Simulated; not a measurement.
# La4Sb2, r2SCAN: a self-consistent calculation at fixed positions

Program: an electronic-structure code (development build), plane waves with its own PAW datasets. The cell is a slab in vacuum. It was generated, and needn't be a real material.

## Input

Lengths are in Å, energies in eV and positions fractional. Keys for the starting density, mixing and convergence are left out.

```yaml
crystal:
  lattice:
    - [5.055714, 0.0, 0.0]
    - [2.236964, 9.062564, 0.0]
    - [0.0, 0.0, 20.78597945]
  atoms:
    - { symbol: La, position: [0.97126, 0.037422, 0.44821779] }
    - { symbol: La, position: [0.421745, 0.113203, 0.56376318] }
    - { symbol: La, position: [0.327027, 0.343532, 0.40892949] }
    - { symbol: La, position: [0.64856, 0.722558, 0.48514904] }
    - { symbol: Sb, position: [0.060779, 0.849391, 0.59107051] }
    - { symbol: Sb, position: [0.80259, 0.357174, 0.5310794] }
kpoints:
  mp_grid: { grid: [4, 2, 1], shift: [0.0, 0.0, 0.0] }
magnetization:
  spin_polarized: false
scf:
  occupations: { method: fermi_dirac, width: 0.0462 }
  lower_state_search: "off"
hamiltonian:
  pseudopotentials: { kind: paw }
  xc: r2scan
efield:
  axis: 3
  dipole_correction: true
  amplitude: -0.094
basis:
  ecutwfc: 500
```

## Result

- Free energy: -38056.8394 eV per cell, -6342.8066 eV per atom (its zero depends on the PAW datasets)
- Energy extrapolated to zero smearing: -38056.7919 eV per cell
- Valence electrons: 74
- k-points at the start of the run: 6
- Spin: not polarised

Electrons near each atom are the smooth valence density's integral over a sphere (radii in Å: La 1.40, Sb 1.40). The spheres may overlap, only waves up to 11 Å⁻¹ are summed, and the values aren't ionic charges.

| Atom | Electrons |
|---|---|
| La 1 | 8.18 |
| La 2 | 8.12 |
| La 3 | 8.10 |
| La 4 | 8.06 |
| Sb 5 | 13.05 |
| Sb 6 | 13.11 |

Long-wave Fourier components of the smooth valence density, as its integral over the cell times exp(-iG·r), in electrons:

| h k l | d, Å | Re | Im |
|---|---|---|---|
| 0 0 1 | 20.786 | -66.7 | 4.95 |
| 0 0 2 | 10.393 | 47.8 | -8.79 |
| 0 1 0 | 9.063 | 9.15 | -6.43 |
| 0 1 1 | 8.307 | -13.3 | 11.6 |
| 0 1 -1 | 8.307 | -1.85 | 0.84 |
| 0 0 3 | 6.929 | -24.7 | 10.6 |
| 0 1 2 | 6.830 | 11.6 | -13.7 |
| 0 1 -2 | 6.830 | -4.73 | 2.41 |
| 0 1 3 | 5.504 | -4.13 | 11.5 |
| 0 1 -3 | 5.504 | 7.69 | -2.00 |
| 0 0 4 | 5.197 | 4.83 | -9.86 |
| 1 0 0 | 4.908 | 8.49 | 4.36 |
| 1 1 0 | 4.828 | 8.70 | -1.51 |
| 1 0 1 | 4.777 | -8.10 | -1.41 |

This state isn't known to be the ground state.
